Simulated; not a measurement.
# Ge8Pt4Ho4, a composed functional: a self-consistent calculation at fixed positions

Program: an electronic-structure code (development build), plane waves with its own PAW datasets. The cell is strained, with displaced atoms. It was generated, and needn't be a real material.

## Input

Lengths are in Å, energies in eV and positions fractional. Keys for the starting density, mixing and convergence are left out.

```yaml
crystal:
  lattice:
    - [0.195578, 8.993332, 0.199312]
    - [4.551185, 0.096463, 0.089804]
    - [2.204193, 4.359695, -8.100969]
  atoms:
    - { symbol: Ge, position: [0.396512, 0.405702, 0.161826] }
    - { symbol: Ge, position: [0.585619, 0.574098, 0.851485] }
    - { symbol: Pt, position: [0.607053, 0.391883, 0.29396] }
    - { symbol: Pt, position: [0.120394, 0.334853, 0.265844] }
    - { symbol: Pt, position: [0.395665, 0.740333, 0.679602] }
    - { symbol: Pt, position: [0.895224, 0.615248, 0.721353] }
    - { symbol: Ho, position: [0.163672, 0.168262, 0.611158] }
    - { symbol: Ho, position: [0.813387, 0.841815, 0.396053] }
    - { symbol: Ge, position: [0.094767, 0.540417, 0.861213] }
    - { symbol: Ge, position: [0.954146, 0.47773, 0.126917] }
    - { symbol: Ho, position: [0.199748, 0.007143, 0.015854] }
    - { symbol: Ho, position: [0.768022, 0.008379, 0.984882] }
    - { symbol: Ge, position: [0.540005, 0.243299, 0.609623] }
    - { symbol: Ge, position: [0.813861, 0.205356, 0.641983] }
    - { symbol: Ge, position: [0.461605, 0.793635, 0.416963] }
    - { symbol: Ge, position: [0.145266, 0.713532, 0.400913] }
kpoints:
  mp_grid: { grid: [3, 4, 3], shift: [0.0, 0.5, 0.0] }
magnetization:
  spin_polarized: false
scf:
  occupations: { method: fermi_dirac }
  lower_state_search: standard
hamiltonian:
  pseudopotentials: { kind: paw }
  xc: { exchange: r2scan, correlation: pbe }
basis:
  ecutwfc: 500
```

## Result

- Free energy: -129872.0445 eV per cell, -8117.0028 eV per atom (its zero depends on the PAW datasets)
- Energy extrapolated to zero smearing: -129871.2555 eV per cell
- Valence electrons: 268
- k-points at the start of the run: 18
- Spin: not polarised

Electrons near each atom are the smooth valence density's integral over a sphere (radii in Å: Ge 1.40, Pt 1.40, Ho 1.40). The spheres may overlap, only waves up to 11 Å⁻¹ are summed, and the values aren't ionic charges.

| Atom | Electrons |
|---|---|
| Ge 1 | 13.09 |
| Ge 2 | 12.86 |
| Pt 3 | 16.99 |
| Pt 4 | 17.32 |
| Pt 5 | 17.27 |
| Pt 6 | 17.15 |
| Ho 7 | 18.91 |
| Ho 8 | 18.84 |
| Ge 9 | 13.32 |
| Ge 10 | 13.38 |
| Ho 11 | 18.85 |
| Ho 12 | 18.76 |
| Ge 13 | 12.99 |
| Ge 14 | 13.05 |
| Ge 15 | 13.26 |
| Ge 16 | 12.98 |

Long-wave Fourier components of the smooth valence density, as its integral over the cell times exp(-iG·r), in electrons:

| h k l | d, Å | Re | Im |
|---|---|---|---|
| 0 0 1 | 8.235 | -16.1 | 3.84 |
| 1 0 0 | 8.032 | 14.4 | -1.97 |
| 1 0 1 | 7.745 | 7.59 | -1.33 |
| 1 0 -1 | 4.777 | 20.2 | -0.68 |
| 1 0 2 | 4.596 | -15.1 | -3.33 |
| 2 0 1 | 4.490 | -26.8 | -6.93 |
| 0 1 0 | 4.426 | -17.7 | 0.01 |
| 0 1 1 | 4.339 | -13.7 | 0.33 |
| 1 1 1 | 4.125 | 14.8 | 6.69 |
| 0 0 2 | 4.117 | -9.43 | -7.08 |
| 2 0 0 | 4.016 | -5.40 | -15.5 |
| 1 -1 0 | 3.989 | 7.11 | 5.49 |
| 2 0 2 | 3.872 | 3.45 | -9.97 |
| 1 1 0 | 3.773 | -1.76 | -1.21 |

This state isn't known to be the ground state.
